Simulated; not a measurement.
# F6Cs2MnK, PBE +U: a self-consistent calculation at fixed positions

Program: an electronic-structure code (development build), plane waves with its own PAW datasets. The cell matches entry 1522260 of the Crystallography Open Database, at 0.983 times its volume per atom.

## Input

Lengths are in Å, energies in eV and positions fractional. Keys for the starting density, mixing and convergence are left out.

```yaml
crystal:
  lattice:
    - [-3.04518684, 3.04518684, 4.46438508]
    - [3.04518684, -3.04518684, 4.46438508]
    - [3.04518684, 3.04518684, -4.46438508]
  atoms:
    - { symbol: F, position: [0.218, 0.218, 0.0] }
    - { symbol: F, position: [0.782, 0.782, 0.0] }
    - { symbol: F, position: [0.21, 0.21, 0.42] }
    - { symbol: F, position: [0.21, 0.79, 0.0] }
    - { symbol: F, position: [0.79, 0.79, 0.58] }
    - { symbol: F, position: [0.79, 0.21, 0.0] }
    - { symbol: Cs, position: [0.25, 0.75, 0.5] }
    - { symbol: Cs, position: [0.75, 0.25, 0.5] }
    - { symbol: Mn, position: [0.0, 0.0, 0.0] }
    - { symbol: K, position: [0.5, 0.5, 0.0] }
kpoints:
  mp_grid: { grid: [4, 4, 4], shift: [0.0, 0.0, 0.0] }
magnetization:
  spin_polarized: true
scf:
  occupations: { method: fermi_dirac }
hamiltonian:
  pseudopotentials: { kind: paw }
  xc: pbe
  hubbard:
    projectors: all-electron-ortho-atomic
    sites: [{ species: Mn, l: d, u_eff: 2.83 }]
basis:
  ecutwfc: 420
```

## Result

- Free energy: -21636.7588 eV per cell, -2163.6759 eV per atom (its zero depends on the PAW datasets)
- Energy extrapolated to zero smearing: -21636.7585 eV per cell
- Valence electrons: 84
- k-points at the start of the run: 36 (the crystal's symmetry wasn't imposed)
- Spin: collinear
- Total spin moment of the cell: about 4.0 μB

Electrons near each atom are the smooth valence density's integral over a sphere (radii in Å: F 0.96, Cs 1.40, Mn 1.40, K 1.40). The spheres may overlap, only waves up to 11 Å⁻¹ are summed, and the values aren't ionic charges. The spin moments are the program's own, from other spheres that don't overlap.

| Atom | Electrons | Spin moment, μB |
|---|---|---|
| F 1 | 6.75 | 0.07 |
| F 2 | 6.75 | 0.07 |
| F 3 | 6.77 | 0.02 |
| F 4 | 6.77 | 0.02 |
| F 5 | 6.77 | 0.02 |
| F 6 | 6.77 | 0.02 |
| Cs 7 | 6.72 | 0.00 |
| Cs 8 | 6.72 | 0.00 |
| Mn 9 | 16.14 | 3.14 |
| K 10 | 7.94 | 0.00 |

Eigenvalues of the Hubbard occupation matrices (spin up; spin down):

- Mn 9 3d: 0.34 0.99 0.99 1.00 1.00; 0.08 0.08 0.10 0.17 0.23

Long-wave Fourier components of the smooth valence density, as its integral over the cell times exp(-iG·r), in electrons:

| h k l | d, Å | Re | Im |
|---|---|---|---|
| 0 1 0 | 5.031 | 14.7 | 0.00 |
| 0 1 -1 | 5.031 | 14.7 | 0.00 |
| 1 0 0 | 5.031 | 14.7 | 0.00 |
| 1 0 -1 | 5.031 | 14.7 | 0.00 |
| 1 1 -1 | 4.464 | 21.8 | 0.00 |
| 0 0 1 | 4.306 | 22.6 | 0.00 |
| 1 -1 0 | 4.306 | 22.6 | 0.00 |
| 0 2 -1 | 3.099 | 13.0 | 0.00 |
| 1 1 0 | 3.099 | 13.0 | 0.00 |
| 1 1 -2 | 3.099 | 13.0 | 0.00 |
| 2 0 -1 | 3.099 | 13.0 | 0.00 |
| 1 -1 1 | 3.045 | 13.3 | 0.00 |
| 1 -1 -1 | 3.045 | 13.3 | 0.00 |
| 1 2 -2 | 2.674 | 4.18 | 0.00 |

This state isn't known to be the ground state.
